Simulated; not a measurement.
# La3Mg3Tl3, r2SCAN: a self-consistent calculation at fixed positions

Program: an electronic-structure code (development build), plane waves with its own PAW datasets. The cell is strained, with displaced atoms. It was generated, and needn't be a real material.

## Input

Lengths are in Å, energies in eV and positions fractional. Keys for the starting density, mixing and convergence are left out.

```yaml
crystal:
  lattice:
    - [7.967706, 0.017075, 0.010738]
    - [-3.969065, 6.837458, 0.033406]
    - [0.006567, 0.027383, 4.787423]
  atoms:
    - { symbol: La, position: [0.415182, 0.993707, 0.977367] }
    - { symbol: La, position: [0.604396, 0.597463, 0.997087] }
    - { symbol: La, position: [0.013421, 0.445116, 0.019505] }
    - { symbol: Mg, position: [0.748079, 0.992258, 0.52323] }
    - { symbol: Mg, position: [0.228103, 0.232947, 0.491258] }
    - { symbol: Mg, position: [0.998656, 0.719787, 0.504579] }
    - { symbol: Tl, position: [0.953343, 0.987228, 0.986298] }
    - { symbol: Tl, position: [0.7001, 0.364667, 0.511528] }
    - { symbol: Tl, position: [0.343333, 0.695663, 0.523591] }
kpoints:
  mp_grid: { grid: [3, 3, 4], shift: [0.0, 0.0, 0.5] }
magnetization:
  spin_polarized: false
scf:
  occupations: { method: fermi_dirac, width: 0.0246 }
  lower_state_search: "off"
hamiltonian:
  pseudopotentials: { kind: paw }
  xc: r2scan
basis:
  ecutwfc: 500
```

## Result

- Free energy: -58952.1567 eV per cell, -6550.2396 eV per atom (its zero depends on the PAW datasets)
- Energy extrapolated to zero smearing: -58952.1566 eV per cell
- Valence electrons: 102
- k-points at the start of the run: 18
- Spin: not polarised

Electrons near each atom are the smooth valence density's integral over a sphere (radii in Å: La 1.40, Mg 1.40, Tl 1.40). The spheres may overlap, only waves up to 11 Å⁻¹ are summed, and the values aren't ionic charges.

| Atom | Electrons |
|---|---|
| La 1 | 8.14 |
| La 2 | 8.18 |
| La 3 | 8.16 |
| Mg 4 | 8.91 |
| Mg 5 | 8.75 |
| Mg 6 | 8.99 |
| Tl 7 | 11.48 |
| Tl 8 | 11.52 |
| Tl 9 | 11.53 |

Long-wave Fourier components of the smooth valence density, as its integral over the cell times exp(-iG·r), in electrons:

| h k l | d, Å | Re | Im |
|---|---|---|---|
| 1 0 0 | 6.899 | 5.57 | 5.00 |
| 1 -1 0 | 6.874 | -0.71 | 1.27 |
| 0 1 0 | 6.846 | 1.66 | 5.86 |
| 0 0 1 | 4.787 | -14.2 | 4.36 |
| 2 -1 0 | 3.984 | 11.2 | -0.94 |
| 1 1 0 | 3.967 | 6.76 | 1.07 |
| 1 -2 0 | 3.953 | 14.2 | 14.4 |
| 1 0 1 | 3.948 | 2.41 | -0.02 |
| 0 1 1 | 3.944 | 4.17 | 2.82 |
| 1 -1 -1 | 3.935 | 8.20 | 2.37 |
| 1 -1 1 | 3.922 | 6.39 | 0.80 |
| 1 0 -1 | 3.918 | 4.44 | 3.07 |
| 0 1 -1 | 3.902 | 7.84 | -1.92 |
| 2 0 0 | 3.450 | -1.80 | 3.78 |

This state isn't known to be the ground state.
